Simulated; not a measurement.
# Ba2O6TbSb, r2SCAN +U: a self-consistent calculation at fixed positions

Program: an electronic-structure code (development build), plane waves with its own PAW datasets. The cell is strained, with displaced atoms. It was generated, and needn't be a real material.

## Input

Lengths are in Å, energies in eV and positions fractional. Keys for the starting density, mixing and convergence are left out.

```yaml
crystal:
  lattice:
    - [-0.005415, 4.074006, 4.069494]
    - [4.215015, -0.0484, 4.11248]
    - [4.188828, 4.090804, -0.022213]
  atoms:
    - { symbol: Ba, position: [0.25696, 0.248612, 0.292377] }
    - { symbol: Ba, position: [0.792708, 0.731816, 0.74108] }
    - { symbol: O, position: [0.835896, 0.18511, 0.231783] }
    - { symbol: O, position: [0.21117, 0.745072, 0.254302] }
    - { symbol: O, position: [0.292679, 0.729515, 0.760084] }
    - { symbol: O, position: [0.760654, 0.23884, 0.777079] }
    - { symbol: O, position: [0.22506, 0.264059, 0.720763] }
    - { symbol: O, position: [0.714084, 0.779661, 0.213991] }
    - { symbol: Tb, position: [0.476523, 0.500765, 0.484543], spin: 6.0 }
    - { symbol: Sb, position: [0.954977, 0.036189, 0.010747] }
kpoints:
  mp_grid: { grid: [4, 4, 4], shift: [0.0, 0.0, 0.5] }
magnetization:
  spin_polarized: true
scf:
  occupations: { method: fermi_dirac }
hamiltonian:
  pseudopotentials: { kind: paw }
  xc: r2scan
  hubbard:
    projectors: all-electron-ortho-atomic
    sites:
      - { species: Tb, l: f, u_eff: 3.04 }
      - { species: O, l: p, u_eff: 6.61 }
    v: [{ species: [Tb, O], l: [f, p], v: 1.27, r_cut: 2.403 }]
basis:
  ecutwfc: 500
```

## Result

- Free energy: -31791.8397 eV per cell, -3179.1840 eV per atom (its zero depends on the PAW datasets)
- Energy extrapolated to zero smearing: -31791.8397 eV per cell
- Valence electrons: 90
- k-points at the start of the run: 32
- Spin: collinear
- Total spin moment of the cell: about 6.0 μB

Electrons near each atom are the smooth valence density's integral over a sphere (radii in Å: Ba 1.40, O 0.95, Tb 1.40, Sb 1.40). The spheres may overlap, only waves up to 11 Å⁻¹ are summed, and the values aren't ionic charges. The spin moments are the program's own, from other spheres that don't overlap.

| Atom | Electrons | Spin moment, μB |
|---|---|---|
| Ba 1 | 7.41 | 0.00 |
| Ba 2 | 7.39 | 0.00 |
| O 3 | 6.16 | 0.00 |
| O 4 | 5.90 | 0.00 |
| O 5 | 5.77 | 0.00 |
| O 6 | 5.98 | 0.00 |
| O 7 | 5.95 | 0.01 |
| O 8 | 5.86 | 0.01 |
| Tb 9 | 17.26 | 5.78 |
| Sb 10 | 14.87 | 0.00 |

Long-wave Fourier components of the smooth valence density, as its integral over the cell times exp(-iG·r), in electrons:

| h k l | d, Å | Re | Im |
|---|---|---|---|
| 0 1 0 | 4.822 | -2.28 | -2.04 |
| 0 0 1 | 4.783 | -3.48 | -1.95 |
| 1 0 0 | 4.755 | 0.22 | 0.12 |
| 1 1 1 | 4.747 | 1.35 | -3.85 |
| 0 1 1 | 4.205 | 25.1 | -4.17 |
| 1 0 1 | 4.106 | 23.0 | 8.68 |
| 1 1 0 | 4.102 | 24.2 | 3.03 |
| 1 -1 0 | 2.949 | 17.8 | 12.7 |
| 1 2 1 | 2.943 | 16.8 | -1.95 |
| 1 0 -1 | 2.929 | 17.3 | 8.75 |
| 1 1 2 | 2.927 | 15.5 | 6.64 |
| 0 1 -1 | 2.925 | 17.3 | 2.51 |
| 2 1 1 | 2.879 | 15.7 | -5.28 |
| 0 2 1 | 2.537 | -4.37 | -6.31 |

This state isn't known to be the ground state. An open f shell has many self-consistent states, and a run often ends in a higher one.
